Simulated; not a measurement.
# Fe2CsP2, PBE: a self-consistent calculation at fixed positions

Program: an electronic-structure code (development build), plane waves with its own PAW datasets. The cell is a known structure type with other elements put in, at an estimated volume. It was generated, and needn't be a real material.

## Input

Lengths are in Å, energies in eV and positions fractional. Keys for the starting density, mixing and convergence are left out.

```yaml
crystal:
  lattice:
    - [0.0, 3.934274, 0.0]
    - [3.934274, 0.0, 0.0]
    - [1.967137, 1.967137, -6.373728]
  atoms:
    - { symbol: Fe, position: [0.75, 0.25, 0.5] }
    - { symbol: Fe, position: [0.25, 0.75, 0.5] }
    - { symbol: Cs, position: [0.0, 0.0, 0.0] }
    - { symbol: P, position: [0.3456, 0.3456, 0.3088] }
    - { symbol: P, position: [0.6544, 0.6544, 0.6912] }
kpoints:
  mp_grid: { grid: [5, 5, 3], shift: [0.5, 0.5, 0.5] }
magnetization:
  spin_polarized: false
scf:
  occupations: { method: cold, width: 0.0622 }
  lower_state_search: "off"
hamiltonian:
  pseudopotentials: { kind: paw }
  xc: pbe
basis:
  ecutwfc: 420
```

## Result

- Free energy: -16144.8245 eV per cell, -3228.9649 eV per atom (its zero depends on the PAW datasets)
- Energy extrapolated to zero smearing: -16144.8251 eV per cell
- Valence electrons: 51
- k-points at the start of the run: 24
- Spin: not polarised

Electrons near each atom are the smooth valence density's integral over a sphere (radii in Å: Fe 1.40, Cs 1.40, P 1.39). The spheres may overlap, only waves up to 11 Å⁻¹ are summed, and the values aren't ionic charges.

| Atom | Electrons |
|---|---|
| Fe 1 | 15.93 |
| Fe 2 | 15.93 |
| Cs 3 | 6.76 |
| P 4 | 4.75 |
| P 5 | 4.75 |

Long-wave Fourier components of the smooth valence density, as its integral over the cell times exp(-iG·r), in electrons:

| h k l | d, Å | Re | Im |
|---|---|---|---|
| 0 0 1 | 6.374 | -25.5 | 0.00 |
| 0 1 0 | 3.759 | 1.36 | 0.00 |
| 0 1 1 | 3.759 | 1.36 | 0.00 |
| 1 0 0 | 3.759 | 1.36 | 0.00 |
| 1 0 1 | 3.759 | 1.36 | 0.00 |
| 0 0 2 | 3.187 | 24.0 | 0.00 |
| 0 1 2 | 2.887 | 5.87 | 0.00 |
| 0 1 -1 | 2.887 | 5.87 | 0.00 |
| 1 0 2 | 2.887 | 5.87 | 0.00 |
| 1 0 -1 | 2.887 | 5.87 | 0.00 |
| 1 1 1 | 2.782 | -16.3 | 0.00 |
| 1 -1 0 | 2.782 | -16.3 | 0.00 |
| 1 1 0 | 2.550 | 21.8 | 0.00 |
| 1 1 2 | 2.550 | 21.8 | 0.00 |

This state isn't known to be the ground state.
